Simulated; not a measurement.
# Ba2Al4B8, a composed functional: a self-consistent calculation at fixed positions

Program: an electronic-structure code (development build), plane waves with its own PAW datasets. The cell is a known structure type with other elements put in, at an estimated volume. It was generated, and needn't be a real material.

## Input

Lengths are in Å, energies in eV and positions fractional. Keys for the starting density, mixing and convergence are left out.

```yaml
crystal:
  lattice:
    - [2.583276, 4.474361, 0.0]
    - [-2.583276, 4.474361, 0.0]
    - [0.0, 0.0, 8.70021]
  atoms:
    - { symbol: Ba, position: [0.0, 0.0, 0.25] }
    - { symbol: Ba, position: [0.0, 0.0, 0.75] }
    - { symbol: Al, position: [0.3333, 0.3334, 0.051] }
    - { symbol: Al, position: [0.6666, 0.6667, 0.551] }
    - { symbol: Al, position: [0.3333, 0.3334, 0.449] }
    - { symbol: Al, position: [0.6667, 0.6667, 0.949] }
    - { symbol: B, position: [0.3333, 0.3334, 0.25] }
    - { symbol: B, position: [0.6666, 0.6667, 0.75] }
    - { symbol: B, position: [0.343, 0.657, 0.0] }
    - { symbol: B, position: [0.343, 0.0, 0.5] }
    - { symbol: B, position: [0.0, 0.343, 0.0] }
    - { symbol: B, position: [0.657, 0.343, 0.5] }
    - { symbol: B, position: [0.657, 0.0, 0.0] }
    - { symbol: B, position: [0.0, 0.657, 0.5] }
kpoints:
  mp_grid: { grid: [4, 4, 2], shift: [0.0, 0.0, 0.5] }
magnetization:
  spin_polarized: false
scf:
  occupations: { method: fermi_dirac }
  lower_state_search: "off"
hamiltonian:
  pseudopotentials: { kind: paw }
  xc: { exchange: b88, correlation: pbe }
basis:
  ecutwfc: 420
```

## Result

- Free energy: -15322.7996 eV per cell, -1094.4857 eV per atom (its zero depends on the PAW datasets)
- Energy extrapolated to zero smearing: -15322.6907 eV per cell
- Valence electrons: 56
- k-points at the start of the run: 16
- Spin: not polarised

Electrons near each atom are the smooth valence density's integral over a sphere (radii in Å: Ba 1.40, Al 1.40, B 1.15). The spheres may overlap, only waves up to 11 Å⁻¹ are summed, and the values aren't ionic charges.

| Atom | Electrons |
|---|---|
| Ba 1 | 7.51 |
| Ba 2 | 7.51 |
| Al 3 | 4.12 |
| Al 4 | 4.12 |
| Al 5 | 4.12 |
| Al 6 | 4.12 |
| B 7 | 2.96 |
| B 8 | 2.96 |
| B 9 | 2.93 |
| B 10 | 2.93 |
| B 11 | 2.93 |
| B 12 | 2.93 |
| B 13 | 2.93 |
| B 14 | 2.93 |

Long-wave Fourier components of the smooth valence density, as its integral over the cell times exp(-iG·r), in electrons:

| h k l | d, Å | Re | Im |
|---|---|---|---|
| 0 1 0 | 4.474 | 6.11 | 0.00 |
| 1 0 0 | 4.474 | 6.11 | 0.00 |
| 1 1 0 | 4.474 | 6.11 | 0.00 |
| 0 0 2 | 4.350 | 1.71 | 0.00 |
| 0 1 1 | 3.979 | -4.90 | 0.00 |
| 0 1 -1 | 3.979 | 4.90 | 0.00 |
| 1 0 1 | 3.979 | -4.90 | 0.00 |
| 1 0 -1 | 3.979 | 4.90 | 0.00 |
| 1 1 1 | 3.979 | 4.90 | 0.00 |
| 1 1 -1 | 3.979 | -4.90 | 0.00 |
| 0 1 2 | 3.119 | -7.29 | 0.00 |
| 0 1 -2 | 3.119 | -7.29 | 0.00 |
| 1 0 2 | 3.119 | -7.29 | 0.00 |
| 1 0 -2 | 3.119 | -7.29 | 0.00 |

This state isn't known to be the ground state.
